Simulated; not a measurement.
# Cu2Si2Gd, PBE: a self-consistent calculation at fixed positions

Program: an electronic-structure code (development build), plane waves with its own PAW datasets. The cell matches entry 1537732 of the Crystallography Open Database, at 1.024 times its volume per atom.

## Input

Lengths are in Å, energies in eV and positions fractional. Keys for the starting density, mixing and convergence are left out.

```yaml
crystal:
  lattice:
    - [0.0, 3.952511, 0.0]
    - [3.952511, 0.0, 0.0]
    - [1.976256, 1.976256, -5.03537]
  atoms:
    - { symbol: Cu, position: [0.75, 0.25, 0.5] }
    - { symbol: Cu, position: [0.25, 0.75, 0.5] }
    - { symbol: Si, position: [0.368, 0.368, 0.264] }
    - { symbol: Si, position: [0.632, 0.632, 0.736] }
    - { symbol: Gd, position: [0.0, 0.0, 0.0] }
kpoints:
  mp_grid: { grid: [5, 5, 4], shift: [0.0, 0.0, 0.5] }
magnetization:
  spin_polarized: false
scf:
  occupations: { method: fermi_dirac }
  lower_state_search: "off"
hamiltonian:
  pseudopotentials: { kind: paw }
  xc: pbe
basis:
  ecutwfc: 420
```

## Result

- Free energy: -23849.7274 eV per cell, -4769.9455 eV per atom (its zero depends on the PAW datasets)
- Energy extrapolated to zero smearing: -23849.3054 eV per cell
- Valence electrons: 64
- k-points at the start of the run: 30
- Spin: not polarised

Electrons near each atom are the smooth valence density's integral over a sphere (radii in Å: Cu 1.40, Si 1.40, Gd 1.40). The spheres may overlap, only waves up to 11 Å⁻¹ are summed, and the values aren't ionic charges.

| Atom | Electrons |
|---|---|
| Cu 1 | 18.99 |
| Cu 2 | 18.99 |
| Si 3 | 3.64 |
| Si 4 | 3.64 |
| Gd 5 | 15.90 |

Long-wave Fourier components of the smooth valence density, as its integral over the cell times exp(-iG·r), in electrons:

| h k l | d, Å | Re | Im |
|---|---|---|---|
| 0 0 1 | 5.035 | -20.2 | 0.00 |
| 0 1 0 | 3.679 | 9.92 | 0.00 |
| 0 1 1 | 3.679 | 9.92 | 0.00 |
| 1 0 0 | 3.679 | 9.92 | 0.00 |
| 1 0 1 | 3.679 | 9.92 | 0.00 |
| 1 1 1 | 2.795 | -16.6 | 0.00 |
| 1 -1 0 | 2.795 | -16.6 | 0.00 |
| 1 0 -1 | 2.559 | 10.0 | 0.00 |
| 0 1 2 | 2.559 | 10.0 | 0.00 |
| 0 1 -1 | 2.559 | 10.0 | 0.00 |
| 1 0 2 | 2.559 | 10.0 | 0.00 |
| 0 0 2 | 2.518 | 34.2 | 0.00 |
| 1 -1 -1 | 2.444 | 34.5 | 0.00 |
| 1 1 0 | 2.444 | 34.5 | 0.00 |

This state isn't known to be the ground state.
